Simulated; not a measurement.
# Cr2Se2, PBE with spin-orbit coupling: a self-consistent calculation at fixed positions

Program: an electronic-structure code (development build), plane waves with its own PAW datasets. The cell is a known structure type with other elements put in, at an estimated volume. It was generated, and needn't be a real material.

## Input

Lengths are in Å, energies in eV and positions fractional. Keys for the starting density, mixing and convergence are left out.

```yaml
crystal:
  lattice:
    - [1.779968, 3.082992, 0.0]
    - [-1.779968, 3.082992, 0.0]
    - [0.0, 0.0, 5.955091]
  atoms:
    - { symbol: Cr, position: [0.0, 0.0, 0.0], spin: 3, spin_axis: [0.0, 0.0, 1.0] }
    - { symbol: Cr, position: [0.0, 0.0, 0.5], spin: -3, spin_axis: [0.0, 0.0, 1.0] }
    - { symbol: Se, position: [0.3333, 0.3334, 0.25] }
    - { symbol: Se, position: [0.6666, 0.6667, 0.75] }
kpoints:
  mp_grid: { grid: [6, 6, 3], shift: [0.0, 0.0, 0.0] }
magnetization:
  noncollinear: true
  spin_orbit: true
scf:
  occupations: { method: fermi_dirac, width: 0.0185 }
hamiltonian:
  pseudopotentials: { kind: paw_fr }
  xc: pbe
basis:
  ecutwfc: 420
```

## Result

- Free energy: -17695.1826 eV per cell, -4423.7957 eV per atom (its zero depends on the PAW datasets)
- Energy extrapolated to zero smearing: -17695.1807 eV per cell
- Valence electrons: 60
- k-points at the start of the run: 39
- Spin: spinor wavefunctions
- Total spin moment of the cell: about (0.0, 0.0, 0.0) μB

Electrons near each atom are the smooth valence density's integral over a sphere (radii in Å: Cr 1.40, Se 1.40). The spheres may overlap, only waves up to 11 Å⁻¹ are summed, and the values aren't ionic charges. The spin moments are the program's own, under a smooth weight round each atom that overlaps its neighbours', so an atom can show some of a neighbour's spin and they needn't add up to the total.

| Atom | Electrons | Spin moment (x, y, z), μB |
|---|---|---|
| Cr 1 | 13.45 | 0.00, 0.00, 2.57 |
| Cr 2 | 13.45 | 0.00, 0.00, -2.57 |
| Se 3 | 15.32 | 0.00, 0.00, 0.00 |
| Se 4 | 15.32 | 0.00, 0.00, 0.00 |

Long-wave Fourier components of the smooth valence density, as its integral over the cell times exp(-iG·r), in electrons:

| h k l | d, Å | Re | Im |
|---|---|---|---|
| 0 1 0 | 3.083 | 8.06 | 0.00 |
| 1 0 0 | 3.083 | 8.06 | 0.00 |
| 1 1 0 | 3.083 | 8.07 | 0.00 |
| 0 0 2 | 2.978 | -2.98 | 0.00 |
| 0 1 1 | 2.738 | -17.7 | 0.01 |
| 0 1 -1 | 2.738 | 17.7 | -0.01 |
| 1 0 1 | 2.738 | -17.7 | -0.01 |
| 1 0 -1 | 2.738 | 17.7 | 0.01 |
| 1 1 1 | 2.738 | 17.7 | 0.00 |
| 1 1 -1 | 2.738 | -17.7 | 0.00 |
| 0 1 2 | 2.142 | 22.6 | 0.00 |
| 0 1 -2 | 2.142 | 22.6 | 0.00 |
| 1 0 2 | 2.142 | 22.6 | 0.00 |
| 1 0 -2 | 2.142 | 22.6 | 0.00 |

This state isn't known to be the ground state.
